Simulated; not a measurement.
# PrSb, r2SCANh: a self-consistent calculation at fixed positions

Program: an electronic-structure code (development build), plane waves with its own PAW datasets. The cell is a known structure type with other elements put in, at an estimated volume. It was generated, and needn't be a real material.

## Input

Lengths are in Å, energies in eV and positions fractional. Keys for the starting density, mixing and convergence are left out.

```yaml
crystal:
  lattice:
    - [0.0, 3.098977, 3.098977]
    - [3.098977, 0.0, 3.098977]
    - [3.098977, 3.098977, 0.0]
  atoms:
    - { symbol: Pr, position: [0.0, 0.0, 0.0] }
    - { symbol: Sb, position: [0.5, 0.5, 0.5] }
kpoints:
  mp_grid: { grid: [3, 3, 3], shift: [0, 0, 0] }
magnetization:
  spin_polarized: false
scf:
  occupations: { method: fermi_dirac }
hamiltonian:
  pseudopotentials: { kind: paw }
  xc: r2scanh
basis:
  ecutwfc: 500
```

## Result

The hybrid ran on the mesh above. Its free energy and density were then corrected to a 5×5×5 mesh, by adding the change that an r2SCAN run showed between the two meshes.

- Free energy: -13448.0724 eV per cell, -6724.0362 eV per atom (its zero depends on the PAW datasets)
- Valence electrons: 28
- k-points at the start of the run: 4
- Spin: not polarised

Electrons near each atom are the smooth valence density's integral over a sphere (radii in Å: Pr 1.40, Sb 1.40). The spheres may overlap, only waves up to 11 Å⁻¹ are summed, and the values aren't ionic charges.

| Atom | Electrons |
|---|---|
| Pr 1 | 10.39 |
| Sb 2 | 13.43 |

Long-wave Fourier components of the smooth valence density, as its integral over the cell times exp(-iG·r), in electrons:

| h k l | d, Å | Re | Im |
|---|---|---|---|
| 0 0 1 | 3.578 | -3.35 | 0.00 |
| 0 1 0 | 3.578 | -3.35 | 0.00 |
| 1 0 0 | 3.578 | -3.35 | 0.00 |
| 1 1 1 | 3.578 | -3.35 | 0.00 |
| 0 1 1 | 3.099 | 15.0 | 0.00 |
| 1 0 1 | 3.099 | 15.0 | 0.00 |
| 1 1 0 | 3.099 | 15.0 | 0.00 |
| 0 1 -1 | 2.191 | 9.60 | 0.00 |
| 1 0 -1 | 2.191 | 9.60 | 0.00 |
| 1 -1 0 | 2.191 | 9.60 | 0.00 |
| 1 1 2 | 2.191 | 9.60 | 0.00 |
| 1 2 1 | 2.191 | 9.60 | 0.00 |
| 2 1 1 | 2.191 | 9.60 | 0.00 |
| 1 -1 1 | 1.869 | -3.33 | 0.00 |

This state isn't known to be the ground state.
